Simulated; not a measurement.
# Yb2Au2Sb2, PBE: a self-consistent calculation at fixed positions

Program: an electronic-structure code (development build), plane waves with its own PAW datasets. The cell matches entry 1510287 of the Crystallography Open Database, at 1.047 times its volume per atom.

## Input

Lengths are in Å, energies in eV and positions fractional. Keys for the starting density, mixing and convergence are left out.

```yaml
crystal:
  lattice:
    - [4.521297, 0.0, 0.0]
    - [-2.260648, 3.915563, 0.0]
    - [0.0, 0.0, 8.119445]
  atoms:
    - { symbol: Yb, position: [0.0, 0.0, 0.25] }
    - { symbol: Yb, position: [0.0, 0.0, 0.75] }
    - { symbol: Au, position: [0.3333, 0.6667, 0.044] }
    - { symbol: Au, position: [0.6666, 0.3333, 0.544] }
    - { symbol: Sb, position: [0.3333, 0.6667, 0.48] }
    - { symbol: Sb, position: [0.6666, 0.3333, 0.98] }
kpoints:
  mp_grid: { grid: [5, 5, 3], shift: [0.0, 0.0, 0.5] }
magnetization:
  spin_polarized: false
scf:
  occupations: { method: fermi_dirac }
  lower_state_search: "off"
hamiltonian:
  pseudopotentials: { kind: paw }
  xc: pbe
basis:
  ecutwfc: 420
```

## Result

- Free energy: -66862.0828 eV per cell, -11143.6805 eV per atom (its zero depends on the PAW datasets)
- Energy extrapolated to zero smearing: -66862.0084 eV per cell
- Valence electrons: 116
- k-points at the start of the run: 24
- Spin: not polarised

Electrons near each atom are the smooth valence density's integral over a sphere (radii in Å: Yb 1.40, Au 1.40, Sb 1.40). The spheres may overlap, only waves up to 11 Å⁻¹ are summed, and the values aren't ionic charges.

| Atom | Electrons |
|---|---|
| Yb 1 | 22.04 |
| Yb 2 | 22.04 |
| Au 3 | 18.01 |
| Au 4 | 18.01 |
| Sb 5 | 13.31 |
| Sb 6 | 13.31 |

Long-wave Fourier components of the smooth valence density, as its integral over the cell times exp(-iG·r), in electrons:

| h k l | d, Å | Re | Im |
|---|---|---|---|
| 0 0 2 | 4.060 | 7.64 | -9.74 |
| 0 1 0 | 3.916 | 12.6 | 0.00 |
| 1 0 0 | 3.916 | 12.6 | -0.01 |
| 1 -1 0 | 3.916 | 12.6 | -0.01 |
| 0 1 1 | 3.527 | 8.52 | 4.86 |
| 0 1 -1 | 3.527 | -8.52 | 4.86 |
| 1 0 1 | 3.527 | -8.51 | -4.86 |
| 1 0 -1 | 3.527 | 8.52 | -4.85 |
| 1 -1 1 | 3.527 | 8.51 | 4.86 |
| 1 -1 -1 | 3.527 | -8.52 | 4.85 |
| 0 1 2 | 2.818 | -49.2 | 3.66 |
| 0 1 -2 | 2.818 | -49.2 | -3.66 |
| 1 0 2 | 2.818 | -49.2 | 3.66 |
| 1 0 -2 | 2.818 | -49.2 | -3.67 |

This state isn't known to be the ground state.
